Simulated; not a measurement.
# P4O12, PBEsol: a self-consistent calculation at fixed positions

Program: an electronic-structure code (development build), plane waves with its own PAW datasets. The cell is a known structure type with other elements put in, at an estimated volume. It was generated, and needn't be a real material.

## Input

Lengths are in Å, energies in eV and positions fractional. Keys for the starting density, mixing and convergence are left out.

```yaml
crystal:
  lattice:
    - [4.81042, 0.0, 0.0]
    - [0.0, 4.334653, 0.0]
    - [-0.110374, 0.0, 7.904745]
  atoms:
    - { symbol: P, position: [0.2517, 0.0111, 0.0971] }
    - { symbol: P, position: [0.2483, 0.5111, 0.4029] }
    - { symbol: P, position: [0.7483, 0.9889, 0.9029] }
    - { symbol: P, position: [0.7517, 0.4889, 0.5971] }
    - { symbol: O, position: [0.405, 0.299, 0.241] }
    - { symbol: O, position: [0.095, 0.799, 0.259] }
    - { symbol: O, position: [0.595, 0.701, 0.759] }
    - { symbol: O, position: [0.905, 0.201, 0.741] }
    - { symbol: O, position: [0.942, 0.233, 0.056] }
    - { symbol: O, position: [0.558, 0.733, 0.444] }
    - { symbol: O, position: [0.058, 0.767, 0.944] }
    - { symbol: O, position: [0.442, 0.267, 0.556] }
    - { symbol: O, position: [0.41, 0.216, 0.905] }
    - { symbol: O, position: [0.09, 0.716, 0.595] }
    - { symbol: O, position: [0.59, 0.784, 0.095] }
    - { symbol: O, position: [0.91, 0.284, 0.405] }
kpoints:
  mp_grid: { grid: [4, 4, 3], shift: [0.5, 0.0, 0.5] }
magnetization:
  spin_polarized: false
scf:
  occupations: { method: fermi_dirac, width: 0.1168 }
  lower_state_search: "off"
hamiltonian:
  pseudopotentials: { kind: paw }
  xc: pbesol
basis:
  ecutwfc: 420
```

## Result

- Free energy: -9676.1110 eV per cell, -604.7569 eV per atom (its zero depends on the PAW datasets)
- Energy extrapolated to zero smearing: -9675.8135 eV per cell
- Valence electrons: 92
- k-points at the start of the run: 18
- Spin: not polarised

Electrons near each atom are the smooth valence density's integral over a sphere (radii in Å: P 1.39, O 0.95). The spheres may overlap, only waves up to 11 Å⁻¹ are summed, and the values aren't ionic charges.

| Atom | Electrons |
|---|---|
| P 1 | 6.40 |
| P 2 | 6.40 |
| P 3 | 6.40 |
| P 4 | 6.40 |
| O 5 | 5.65 |
| O 6 | 5.65 |
| O 7 | 5.65 |
| O 8 | 5.65 |
| O 9 | 5.59 |
| O 10 | 5.59 |
| O 11 | 5.59 |
| O 12 | 5.59 |
| O 13 | 5.49 |
| O 14 | 5.49 |
| O 15 | 5.49 |
| O 16 | 5.49 |

Long-wave Fourier components of the smooth valence density, as its integral over the cell times exp(-iG·r), in electrons:

| h k l | d, Å | Re | Im |
|---|---|---|---|
| 1 0 -1 | 4.135 | 10.9 | 0.00 |
| 1 0 1 | 4.084 | -5.66 | 0.00 |
| 0 0 2 | 3.952 | 5.89 | 0.00 |
| 0 1 1 | 3.801 | 12.4 | 0.00 |
| 0 1 -1 | 3.801 | 12.4 | 0.00 |
| 1 1 0 | 3.220 | 3.07 | 0.00 |
| 1 -1 0 | 3.220 | 3.07 | 0.00 |
| 1 1 -1 | 2.992 | -2.75 | 0.00 |
| 1 -1 -1 | 2.992 | 2.75 | 0.00 |
| 1 1 1 | 2.972 | -2.38 | 0.00 |
| 1 -1 1 | 2.972 | 2.38 | 0.00 |
| 0 1 2 | 2.921 | 2.31 | 0.00 |
| 0 1 -2 | 2.921 | -2.31 | 0.00 |
| 1 1 -2 | 2.508 | -2.50 | 0.00 |

This state isn't known to be the ground state.
